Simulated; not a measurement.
# C2Al2Br2H10, r2SCAN: a self-consistent calculation at fixed positions

Program: an electronic-structure code (development build), plane waves with its own PAW datasets. The cell is a known structure type with other elements put in, then strained and with its atoms displaced. It was generated, and needn't be a real material.

## Input

Lengths are in Å, energies in eV and positions fractional. Keys for the starting density, mixing and convergence are left out.

```yaml
crystal:
  lattice:
    - [0.008413, 4.961385, -0.055159]
    - [7.87421, -2.467309, 0.104968]
    - [0.935304, 0.056379, -4.688807]
  atoms:
    - { symbol: C, position: [0.480125, 0.942622, 0.646589] }
    - { symbol: C, position: [0.536982, 0.062239, 0.346709] }
    - { symbol: Al, position: [0.369316, 0.744202, 0.637574] }
    - { symbol: Al, position: [0.629015, 0.254824, 0.366755] }
    - { symbol: Br, position: [0.145361, 0.29534, 0.832924] }
    - { symbol: Br, position: [0.845374, 0.693015, 0.171333] }
    - { symbol: H, position: [0.647102, 0.961756, 0.751089] }
    - { symbol: H, position: [0.681417, 0.03682, 0.249651] }
    - { symbol: H, position: [0.352893, 0.039393, 0.245282] }
    - { symbol: H, position: [0.320998, 0.963017, 0.752585] }
    - { symbol: H, position: [0.332549, 0.673552, 0.832115] }
    - { symbol: H, position: [0.672035, 0.324343, 0.162658] }
    - { symbol: H, position: [0.523443, 0.71174, 0.535483] }
    - { symbol: H, position: [0.807376, 0.286903, 0.472856] }
    - { symbol: H, position: [0.470077, 0.287605, 0.468366] }
    - { symbol: H, position: [0.192734, 0.714957, 0.525845] }
kpoints:
  mp_grid: { grid: [4, 3, 4], shift: [0.5, 0.5, 0.5] }
magnetization:
  spin_polarized: false
scf:
  occupations: { method: fermi_dirac, width: 0.0798 }
  lower_state_search: "off"
hamiltonian:
  pseudopotentials: { kind: paw }
  xc: r2scan
basis:
  ecutwfc: 500
```

## Result

- Free energy: -7283.6418 eV per cell, -455.2276 eV per atom (its zero depends on the PAW datasets)
- Energy extrapolated to zero smearing: -7283.5472 eV per cell
- Valence electrons: 38
- k-points at the start of the run: 24
- Spin: not polarised

Electrons near each atom are the smooth valence density's integral over a sphere (radii in Å: C 1.06, Al 1.40, Br 1.40, H 0.66). The spheres may overlap, only waves up to 11 Å⁻¹ are summed, and the values aren't ionic charges.

| Atom | Electrons |
|---|---|
| C 1 | 4.90 |
| C 2 | 4.92 |
| Al 3 | 5.22 |
| Al 4 | 5.29 |
| Br 5 | 5.81 |
| Br 6 | 5.80 |
| H 7 | 1.05 |
| H 8 | 1.09 |
| H 9 | 0.95 |
| H 10 | 0.99 |
| H 11 | 0.92 |
| H 12 | 0.90 |
| H 13 | 0.90 |
| H 14 | 0.92 |
| H 15 | 0.90 |
| H 16 | 0.92 |

Long-wave Fourier components of the smooth valence density, as its integral over the cell times exp(-iG·r), in electrons:

| h k l | d, Å | Re | Im |
|---|---|---|---|
| 0 1 0 | 7.741 | 4.50 | -0.26 |
| 1 -1 0 | 4.725 | -6.72 | 0.26 |
| 1 0 0 | 4.723 | -6.53 | 0.49 |
| 0 0 1 | 4.697 | -3.70 | -0.09 |
| 0 1 1 | 4.394 | -3.48 | 0.08 |
| 0 2 0 | 3.871 | -5.87 | -0.65 |
| 0 1 -1 | 3.720 | -4.50 | -0.29 |
| 1 -2 0 | 3.578 | -8.64 | 0.41 |
| 1 1 0 | 3.575 | -8.60 | -0.10 |
| 1 0 1 | 3.469 | 14.9 | -0.05 |
| 1 -1 -1 | 3.391 | 14.6 | -0.22 |
| 0 2 1 | 3.304 | -7.56 | -0.33 |
| 1 -1 1 | 3.274 | -1.76 | 0.05 |
| 1 0 -1 | 3.207 | -1.52 | -0.21 |

This state isn't known to be the ground state.
